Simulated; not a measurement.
# BaTiO3, r2SCAN: a self-consistent calculation at fixed positions

Program: an electronic-structure code (development build), plane waves with its own PAW datasets. The cell matches entry 9014492 of the Crystallography Open Database, at 0.984 times its volume per atom.

## Input

Lengths are in Å, energies in eV and positions fractional. Keys for the starting density, mixing and convergence are left out.

```yaml
crystal:
  lattice:
    - [-3.96097071, 0.0, 0.0]
    - [0.0, -2.82169935, 2.83169426]
    - [0.0, 2.82169935, 2.83169426]
  atoms:
    - { symbol: Ba, position: [0.0, 0.0, 0.0] }
    - { symbol: Ti, position: [0.5, 0.517, 0.517] }
    - { symbol: O, position: [0.0, 0.489, 0.489] }
    - { symbol: O, position: [0.5, 0.99233, 0.50453] }
    - { symbol: O, position: [0.5, 0.50453, 0.99233] }
kpoints:
  mp_grid: { grid: [5, 5, 5], shift: [0.5, 0.5, 0.5] }
magnetization:
  spin_polarized: false
scf:
  occupations: { method: fermi_dirac, width: 0.1308 }
  lower_state_search: "off"
hamiltonian:
  pseudopotentials: { kind: paw }
  xc: r2scan
basis:
  ecutwfc: 500
```

## Result

- Free energy: -10183.7970 eV per cell, -2036.7594 eV per atom (its zero depends on the PAW datasets)
- Energy extrapolated to zero smearing: -10183.7970 eV per cell
- Valence electrons: 40
- k-points at the start of the run: 27
- Spin: not polarised

Electrons near each atom are the smooth valence density's integral over a sphere (radii in Å: Ba 1.40, Ti 1.40, O 0.95). The spheres may overlap, only waves up to 11 Å⁻¹ are summed, and the values aren't ionic charges.

| Atom | Electrons |
|---|---|
| Ba 1 | 7.45 |
| Ti 2 | 11.79 |
| O 3 | 5.75 |
| O 4 | 5.76 |
| O 5 | 5.76 |

Long-wave Fourier components of the smooth valence density, as its integral over the cell times exp(-iG·r), in electrons:

| h k l | d, Å | Re | Im |
|---|---|---|---|
| 0 0 1 | 3.998 | -8.47 | 0.97 |
| 0 1 0 | 3.998 | -8.47 | 0.97 |
| 1 0 0 | 3.961 | -8.51 | 0.00 |
| 0 1 1 | 2.832 | 5.29 | -1.05 |
| 0 1 -1 | 2.822 | 5.48 | 0.00 |
| 1 0 1 | 2.814 | 5.41 | -1.38 |
| 1 0 -1 | 2.814 | 5.41 | 1.38 |
| 1 1 0 | 2.814 | 5.41 | -1.38 |
| 1 -1 0 | 2.814 | 5.41 | 1.38 |
| 1 1 1 | 2.304 | 7.18 | 1.87 |
| 1 -1 -1 | 2.304 | 7.18 | -1.87 |
| 1 1 -1 | 2.298 | 7.03 | 0.00 |
| 1 -1 1 | 2.298 | 7.03 | 0.00 |
| 0 0 2 | 1.999 | 14.7 | -0.44 |

This state isn't known to be the ground state.
